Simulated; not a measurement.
# Br2InO8Rb, PBE: a self-consistent calculation at fixed positions

Program: an electronic-structure code (development build), plane waves with its own PAW datasets. The cell is a known structure type with other elements put in, at an estimated volume. It was generated, and needn't be a real material.

## Input

Lengths are in Å, energies in eV and positions fractional. Keys for the starting density, mixing and convergence are left out.

```yaml
crystal:
  lattice:
    - [6.220095, 0.0, 0.0]
    - [-3.110047, 5.38676, 0.0]
    - [0.0, 0.0, 8.151243]
  atoms:
    - { symbol: Br, position: [0.3333, 0.6667, 0.24013] }
    - { symbol: Br, position: [0.6667, 0.3333, 0.75987] }
    - { symbol: In, position: [0.0, 0.0, 0.0] }
    - { symbol: O, position: [0.3333, 0.6667, 0.4935] }
    - { symbol: O, position: [0.6667, 0.3333, 0.5065] }
    - { symbol: Rb, position: [0.0, 0.0, 0.5] }
    - { symbol: O, position: [0.151, 0.302, 0.1738] }
    - { symbol: O, position: [0.698, 0.849, 0.1738] }
    - { symbol: O, position: [0.151, 0.849, 0.1738] }
    - { symbol: O, position: [0.302, 0.151, 0.8262] }
    - { symbol: O, position: [0.849, 0.698, 0.8262] }
    - { symbol: O, position: [0.849, 0.151, 0.8262] }
kpoints:
  mp_grid: { grid: [4, 4, 3], shift: [0.0, 0.0, 0.0] }
magnetization:
  spin_polarized: false
scf:
  occupations: { method: fermi_dirac }
  lower_state_search: "off"
hamiltonian:
  pseudopotentials: { kind: paw }
  xc: pbe
basis:
  ecutwfc: 420
```

## Result

- Free energy: -18948.6401 eV per cell, -1579.0533 eV per atom (its zero depends on the PAW datasets)
- Energy extrapolated to zero smearing: -18948.4633 eV per cell
- Valence electrons: 84
- k-points at the start of the run: 17
- Spin: not polarised

Electrons near each atom are the smooth valence density's integral over a sphere (radii in Å: Br 1.40, In 1.40, O 0.95, Rb 1.40). The spheres may overlap, only waves up to 11 Å⁻¹ are summed, and the values aren't ionic charges.

| Atom | Electrons |
|---|---|
| Br 1 | 5.94 |
| Br 2 | 5.94 |
| In 3 | 11.54 |
| O 4 | 5.28 |
| O 5 | 5.28 |
| Rb 6 | 7.44 |
| O 7 | 5.44 |
| O 8 | 5.44 |
| O 9 | 5.44 |
| O 10 | 5.44 |
| O 11 | 5.44 |
| O 12 | 5.44 |

Long-wave Fourier components of the smooth valence density, as its integral over the cell times exp(-iG·r), in electrons:

| h k l | d, Å | Re | Im |
|---|---|---|---|
| 0 0 1 | 8.151 | 9.01 | 0.00 |
| 1 0 0 | 5.387 | 16.1 | 0.00 |
| 0 1 0 | 5.387 | 16.1 | 0.00 |
| 1 -1 0 | 5.387 | 16.1 | 0.00 |
| 1 0 1 | 4.494 | -1.35 | 0.00 |
| 1 0 -1 | 4.494 | 26.6 | 0.00 |
| 0 1 1 | 4.494 | 26.6 | 0.00 |
| 0 1 -1 | 4.494 | -1.35 | 0.00 |
| 1 -1 1 | 4.494 | 26.6 | 0.00 |
| 1 -1 -1 | 4.494 | -1.35 | 0.00 |
| 0 0 2 | 4.076 | -0.34 | 0.00 |
| 0 1 2 | 3.250 | 11.3 | 0.00 |
| 0 1 -2 | 3.250 | 1.23 | 0.00 |
| 1 0 2 | 3.250 | 1.23 | 0.00 |

This state isn't known to be the ground state.
